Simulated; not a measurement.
# Mg5Dy2, r2SCAN: a self-consistent calculation at fixed positions

Program: an electronic-structure code (development build), plane waves with its own PAW datasets. The cell is a crystal's, with a point defect. It was generated, and needn't be a real material.

## Input

Lengths are in Å, energies in eV and positions fractional. Keys for the starting density, mixing and convergence are left out.

```yaml
crystal:
  lattice:
    - [-3.523536, 7.077353, 3.525485]
    - [3.513127, -0.013866, 3.542808]
    - [3.524001, 3.551278, -0.024739]
  atoms:
    - { symbol: Mg, position: [0.244219, 0.764792, 0.408974] }
    - { symbol: Mg, position: [0.770066, 0.260796, 0.500918] }
    - { symbol: Mg, position: [0.079825, 0.250284, 0.371263] }
    - { symbol: Mg, position: [0.629735, 0.913089, 0.20336] }
    - { symbol: Mg, position: [0.881045, 0.762676, 0.690482] }
    - { symbol: Dy, position: [0.018256, 0.950252, 0.035799] }
    - { symbol: Dy, position: [0.51782, 0.532742, 0.901924] }
kpoints:
  mp_grid: { grid: [3, 4, 5], shift: [0.5, 0.5, 0.5] }
magnetization:
  spin_polarized: false
scf:
  occupations: { method: fermi_dirac, width: 0.0221 }
  lower_state_search: standard
hamiltonian:
  pseudopotentials: { kind: paw }
  xc: r2scan
basis:
  ecutwfc: 500
```

## Result

- Free energy: -30855.1318 eV per cell, -4407.8760 eV per atom (its zero depends on the PAW datasets)
- Energy extrapolated to zero smearing: -30855.0892 eV per cell
- Valence electrons: 90
- k-points at the start of the run: 30
- Spin: not polarised

Electrons near each atom are the smooth valence density's integral over a sphere (radii in Å: Mg 1.40, Dy 1.40). The spheres may overlap, only waves up to 11 Å⁻¹ are summed, and the values aren't ionic charges.

| Atom | Electrons |
|---|---|
| Mg 1 | 8.93 |
| Mg 2 | 9.07 |
| Mg 3 | 9.26 |
| Mg 4 | 9.03 |
| Mg 5 | 9.24 |
| Dy 6 | 17.99 |
| Dy 7 | 17.81 |

Long-wave Fourier components of the smooth valence density, as its integral over the cell times exp(-iG·r), in electrons:

| h k l | d, Å | Re | Im |
|---|---|---|---|
| 1 0 0 | 8.158 | 10.2 | 8.62 |
| 1 0 1 | 4.291 | -15.8 | -5.90 |
| 0 1 0 | 4.284 | 7.52 | 12.1 |
| 0 1 1 | 4.246 | -2.02 | -6.03 |
| 0 0 1 | 4.109 | 5.92 | -5.02 |
| 1 -1 0 | 4.092 | 20.9 | 4.04 |
| 2 0 0 | 4.079 | 18.1 | -12.1 |
| 1 1 1 | 4.071 | 7.85 | 10.4 |
| 1 1 0 | 3.551 | 26.3 | -2.14 |
| 2 0 1 | 3.548 | 16.7 | -0.69 |
| 1 -1 -1 | 3.521 | 18.4 | -18.0 |
| 1 0 -1 | 3.258 | 0.42 | 6.36 |
| 2 -1 0 | 3.244 | 4.87 | -8.55 |
| 2 1 1 | 3.240 | -8.40 | -10.1 |

This state isn't known to be the ground state.
